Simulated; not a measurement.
# SbBO4, PBE: a self-consistent calculation at fixed positions

Program: an electronic-structure code (development build), plane waves with its own PAW datasets. The cell is a known structure type with other elements put in, then strained and with its atoms displaced. It was generated, and needn't be a real material.

## Input

Lengths are in Å, energies in eV and positions fractional. Keys for the starting density, mixing and convergence are left out.

```yaml
crystal:
  lattice:
    - [0.003523, 4.721971, 0.005768]
    - [4.547456, 0.003523, -0.178661]
    - [2.41167, 2.358351, -3.50062]
  atoms:
    - { symbol: Sb, position: [0.021888, 0.025627, 0.978138] }
    - { symbol: B, position: [0.738727, 0.251192, 0.519616] }
    - { symbol: O, position: [0.404985, 0.306389, 0.720488] }
    - { symbol: O, position: [0.704175, 0.135312, 0.256796] }
    - { symbol: O, position: [0.876701, 0.970546, 0.714967] }
    - { symbol: O, position: [0.043338, 0.605017, 0.263818] }
kpoints:
  mp_grid: { grid: [5, 5, 5], shift: [0.0, 0.5, 0.5] }
magnetization:
  spin_polarized: false
scf:
  occupations: { method: fermi_dirac }
  lower_state_search: "off"
hamiltonian:
  pseudopotentials: { kind: paw }
  xc: pbe
basis:
  ecutwfc: 420
```

## Result

- Free energy: -8906.1640 eV per cell, -1484.3607 eV per atom (its zero depends on the PAW datasets)
- Energy extrapolated to zero smearing: -8906.1640 eV per cell
- Valence electrons: 42
- k-points at the start of the run: 63
- Spin: not polarised

Electrons near each atom are the smooth valence density's integral over a sphere (radii in Å: Sb 1.40, B 1.15, O 0.95). The spheres may overlap, only waves up to 11 Å⁻¹ are summed, and the values aren't ionic charges.

| Atom | Electrons |
|---|---|
| Sb 1 | 15.74 |
| B 2 | 4.09 |
| O 3 | 6.12 |
| O 4 | 5.86 |
| O 5 | 5.88 |
| O 6 | 5.97 |

Long-wave Fourier components of the smooth valence density, as its integral over the cell times exp(-iG·r), in electrons:

| h k l | d, Å | Re | Im |
|---|---|---|---|
| 0 1 1 | 3.922 | 13.0 | 5.69 |
| 1 0 0 | 3.886 | 12.9 | 4.41 |
| 1 0 1 | 3.876 | 12.6 | -5.91 |
| 0 1 0 | 3.645 | 12.3 | -7.45 |
| 0 0 1 | 3.406 | 5.59 | 1.23 |
| 1 1 1 | 3.274 | 7.19 | -1.76 |
| 1 -1 0 | 3.269 | 7.15 | 0.20 |
| 1 -1 -1 | 2.431 | 6.89 | -14.0 |
| 1 1 2 | 2.429 | 9.06 | -13.8 |
| 2 0 1 | 2.361 | -3.66 | -0.83 |
| 1 1 0 | 2.298 | 8.23 | 10.5 |
| 1 -1 1 | 2.292 | 6.97 | 13.6 |
| 0 2 1 | 2.268 | -3.37 | -1.50 |
| 0 1 2 | 2.098 | 3.69 | 1.91 |

This state isn't known to be the ground state.
